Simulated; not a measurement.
# Cu2K2O4, PBE +U: a self-consistent calculation at fixed positions

Program: an electronic-structure code (development build), plane waves with its own PAW datasets. The cell matches entry 1530993 of the Crystallography Open Database, at 0.991 times its volume per atom.

## Input

Lengths are in Å, energies in eV and positions fractional. Keys for the starting density, mixing and convergence are left out.

```yaml
crystal:
  lattice:
    - [2.18074338, 5.8314324, 0.0]
    - [2.18074338, -5.8314324, 0.0]
    - [0.0, 0.0, -5.40026828]
  atoms:
    - { symbol: Cu, position: [0.0059, 0.9941, 0.75] }
    - { symbol: Cu, position: [0.9941, 0.0059, 0.25] }
    - { symbol: K, position: [0.3005, 0.6995, 0.75] }
    - { symbol: K, position: [0.6995, 0.3005, 0.25] }
    - { symbol: O, position: [0.1049, 0.8951, 0.0] }
    - { symbol: O, position: [0.8951, 0.1049, 0.5] }
    - { symbol: O, position: [0.8951, 0.1049, 0.0] }
    - { symbol: O, position: [0.1049, 0.8951, 0.5] }
kpoints:
  mp_grid: { grid: [5, 5, 4], shift: [0.5, 0.5, 0.5] }
magnetization:
  spin_polarized: true
scf:
  occupations: { method: fermi_dirac, width: 0.0102 }
hamiltonian:
  pseudopotentials: { kind: paw }
  xc: pbe
  hubbard:
    projectors: all-electron-ortho-atomic
    sites: [{ species: Cu, l: d, u_eff: 3.25 }]
basis:
  ecutwfc: 420
```

## Result

- Free energy: -18591.9927 eV per cell, -2323.9991 eV per atom (its zero depends on the PAW datasets)
- Energy extrapolated to zero smearing: -18591.9927 eV per cell
- Valence electrons: 80
- k-points at the start of the run: 18
- Spin: collinear, with every site's spin moment under 0.01 μB

Electrons near each atom are the smooth valence density's integral over a sphere (radii in Å: Cu 1.40, K 1.40, O 0.95). The spheres may overlap, only waves up to 11 Å⁻¹ are summed, and the values aren't ionic charges.

| Atom | Electrons |
|---|---|
| Cu 1 | 19.99 |
| Cu 2 | 19.99 |
| K 3 | 7.87 |
| K 4 | 7.87 |
| O 5 | 5.64 |
| O 6 | 5.64 |
| O 7 | 5.64 |
| O 8 | 5.64 |

Long-wave Fourier components of the smooth valence density, as its integral over the cell times exp(-iG·r), in electrons:

| h k l | d, Å | Re | Im |
|---|---|---|---|
| 1 -1 0 | 5.831 | 28.4 | 0.00 |
| 0 1 0 | 4.085 | 44.6 | 0.00 |
| 1 0 0 | 4.085 | 44.6 | 0.00 |
| 1 -1 1 | 3.962 | -5.04 | 0.00 |
| 1 -1 -1 | 3.962 | 5.04 | 0.00 |
| 0 1 1 | 3.258 | -11.5 | 0.00 |
| 0 1 -1 | 3.258 | 11.5 | 0.00 |
| 1 0 1 | 3.258 | 11.5 | 0.00 |
| 1 0 -1 | 3.258 | -11.5 | 0.00 |
| 2 -2 0 | 2.916 | 15.4 | 0.00 |
| 1 -2 0 | 2.902 | 29.1 | 0.00 |
| 2 -1 0 | 2.902 | 29.1 | 0.00 |
| 0 0 2 | 2.700 | -19.7 | 0.00 |
| 2 -2 1 | 2.566 | 12.2 | 0.00 |

This state isn't known to be the ground state.
